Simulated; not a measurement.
# Sm2B2Pd6, r2SCAN: a self-consistent calculation at fixed positions

Program: an electronic-structure code (development build), plane waves with its own PAW datasets. The cell is a slab in vacuum. It was generated, and needn't be a real material.

## Input

Lengths are in Å, energies in eV and positions fractional. Keys for the starting density, mixing and convergence are left out.

```yaml
crystal:
  lattice:
    - [5.955491, 0.0, 0.0]
    - [0.039248, -4.211779, 0.0]
    - [0.0, 0.0, 21.48101524]
  atoms:
    - { symbol: Sm, position: [0.887208, 0.993343, 0.3972439] }
    - { symbol: Sm, position: [0.37706, 0.996269, 0.5329027] }
    - { symbol: B, position: [0.35436, 0.46746, 0.39569824] }
    - { symbol: B, position: [0.874302, 0.510523, 0.53660317] }
    - { symbol: Pd, position: [0.390649, 0.001293, 0.3989783] }
    - { symbol: Pd, position: [0.887365, 0.989242, 0.54319972] }
    - { symbol: Pd, position: [0.639192, 0.46567, 0.45774655] }
    - { symbol: Pd, position: [0.147275, 0.457599, 0.60171221] }
    - { symbol: Pd, position: [0.128546, 0.516126, 0.46657471] }
    - { symbol: Pd, position: [0.639221, 0.499865, 0.60430176] }
kpoints:
  mp_grid: { grid: [3, 4, 1], shift: [0.5, 0.5, 0.0] }
magnetization:
  spin_polarized: false
scf:
  occupations: { method: fermi_dirac, width: 0.0577 }
hamiltonian:
  pseudopotentials: { kind: paw }
  xc: r2scan
efield:
  axis: 3
  dipole_correction: true
basis:
  ecutwfc: 500
```

## Result

- Free energy: -58734.6188 eV per cell, -5873.4619 eV per atom (its zero depends on the PAW datasets)
- Energy extrapolated to zero smearing: -58734.5237 eV per cell
- Valence electrons: 146
- k-points at the start of the run: 6
- Spin: not polarised

Electrons near each atom are the smooth valence density's integral over a sphere (radii in Å: Sm 1.40, B 1.15, Pd 1.40). The spheres may overlap, only waves up to 11 Å⁻¹ are summed, and the values aren't ionic charges.

| Atom | Electrons |
|---|---|
| Sm 1 | 13.74 |
| Sm 2 | 13.79 |
| B 3 | 2.92 |
| B 4 | 3.21 |
| Pd 5 | 17.58 |
| Pd 6 | 17.54 |
| Pd 7 | 17.54 |
| Pd 8 | 17.30 |
| Pd 9 | 17.65 |
| Pd 10 | 17.32 |

Long-wave Fourier components of the smooth valence density, as its integral over the cell times exp(-iG·r), in electrons:

| h k l | d, Å | Re | Im |
|---|---|---|---|
| 0 0 1 | 21.481 | -128 | -0.02 |
| 0 0 2 | 10.741 | 81.5 | -0.02 |
| 0 0 3 | 7.160 | -26.4 | -0.08 |
| 1 0 0 | 5.955 | 0.58 | -0.51 |
| 1 0 1 | 5.739 | -3.97 | 4.19 |
| 1 0 -1 | 5.739 | 1.12 | -3.81 |
| 0 0 4 | 5.370 | -16.8 | 0.64 |
| 1 0 2 | 5.208 | 7.43 | -6.39 |
| 1 0 -2 | 5.208 | -0.53 | 7.45 |
| 1 0 3 | 4.579 | -9.29 | 7.04 |
| 1 0 -3 | 4.579 | -1.55 | -9.20 |
| 0 0 5 | 4.296 | 36.3 | -1.71 |
| 0 1 0 | 4.212 | -9.06 | -4.09 |
| 0 1 1 | 4.133 | 9.26 | -15.1 |

This state isn't known to be the ground state.
